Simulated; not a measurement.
# RuO3Y, PBE +U with spin-orbit coupling: a self-consistent calculation at fixed positions

Program: an electronic-structure code (development build), plane waves with its own PAW datasets. The cell is a known structure type with other elements put in, at an estimated volume, with no exact symmetry. It was generated, and needn't be a real material.

## Input

Lengths are in Å, energies in eV and positions fractional. Keys for the starting density, mixing and convergence are left out.

```yaml
crystal:
  lattice:
    - [4.10267478, 0.0, 0.0]
    - [0.0, 4.10267478, 0.0]
    - [0.0, 0.0, 4.10267478]
  atoms:
    - { symbol: Ru, position: [0.001959202, 0.008028985, 0.006085186] }
    - { symbol: O, position: [0.488286992, 0.01248, 0.00455801] }
    - { symbol: O, position: [0.98270964, 0.484868283, 0.008505298] }
    - { symbol: O, position: [0.000191301, 0.997277928, 0.500935336] }
    - { symbol: "Y", position: [0.494966874, 0.488358772, 0.5024609] }
kpoints:
  mp_grid: { grid: [5, 5, 5], shift: [0.5, 0.5, 0.5] }
magnetization:
  noncollinear: true
  spin_orbit: true
scf:
  occupations: { method: fermi_dirac, width: 0.0191 }
hamiltonian:
  pseudopotentials: { kind: paw_fr }
  xc: pbe
  hubbard:
    projectors: all-electron-ortho-atomic
    sites: [{ species: Ru, l: d, u_eff: 3.67 }]
basis:
  ecutwfc: 420
```

## Result

- Free energy: -11429.5088 eV per cell, -2285.9018 eV per atom (its zero depends on the PAW datasets)
- Energy extrapolated to zero smearing: -11429.5067 eV per cell
- Valence electrons: 45
- k-points at the start of the run: 63
- Spin: spinor wavefunctions, with every site's spin moment under 0.01 μB

Electrons near each atom are the smooth valence density's integral over a sphere (radii in Å: Ru 1.40, O 0.95, Y 1.40). The spheres may overlap, only waves up to 11 Å⁻¹ are summed, and the values aren't ionic charges.

| Atom | Electrons |
|---|---|
| Ru 1 | 15.50 |
| O 2 | 5.63 |
| O 3 | 5.64 |
| O 4 | 5.63 |
| Y 5 | 8.45 |

Eigenvalues of the Hubbard occupation matrices (spin and orbital together):

- Ru 1 4d: 0.33 0.33 0.33 0.33 0.67 0.67 0.98 0.98 0.98 0.98

Long-wave Fourier components of the smooth valence density, as the integral over the cell of the density times exp(-iG·r), in electrons:

| h k l | d, Å | Re | Im |
|---|---|---|---|
| 0 0 1 | 4.103 | 10.3 | -0.75 |
| 0 1 0 | 4.103 | 10.3 | -1.92 |
| 1 0 0 | 4.103 | 10.3 | -0.18 |
| 0 1 1 | 2.901 | 9.74 | -1.23 |
| 0 1 -1 | 2.901 | 9.82 | -0.65 |
| 1 0 1 | 2.901 | 9.79 | -0.31 |
| 1 0 -1 | 2.901 | 9.76 | 0.71 |
| 1 1 0 | 2.901 | 9.85 | -0.86 |
| 1 -1 0 | 2.901 | 9.85 | -0.69 |
| 1 1 1 | 2.369 | -7.38 | -1.58 |
| 1 1 -1 | 2.369 | -7.25 | -1.76 |
| 1 -1 1 | 2.369 | -7.35 | 0.00 |
| 1 -1 -1 | 2.369 | -7.34 | -0.19 |
| 0 0 2 | 2.051 | 18.2 | -1.09 |

A later search on this cell and these settings reached a state 57 meV per atom lower, so the state above isn't the ground state.
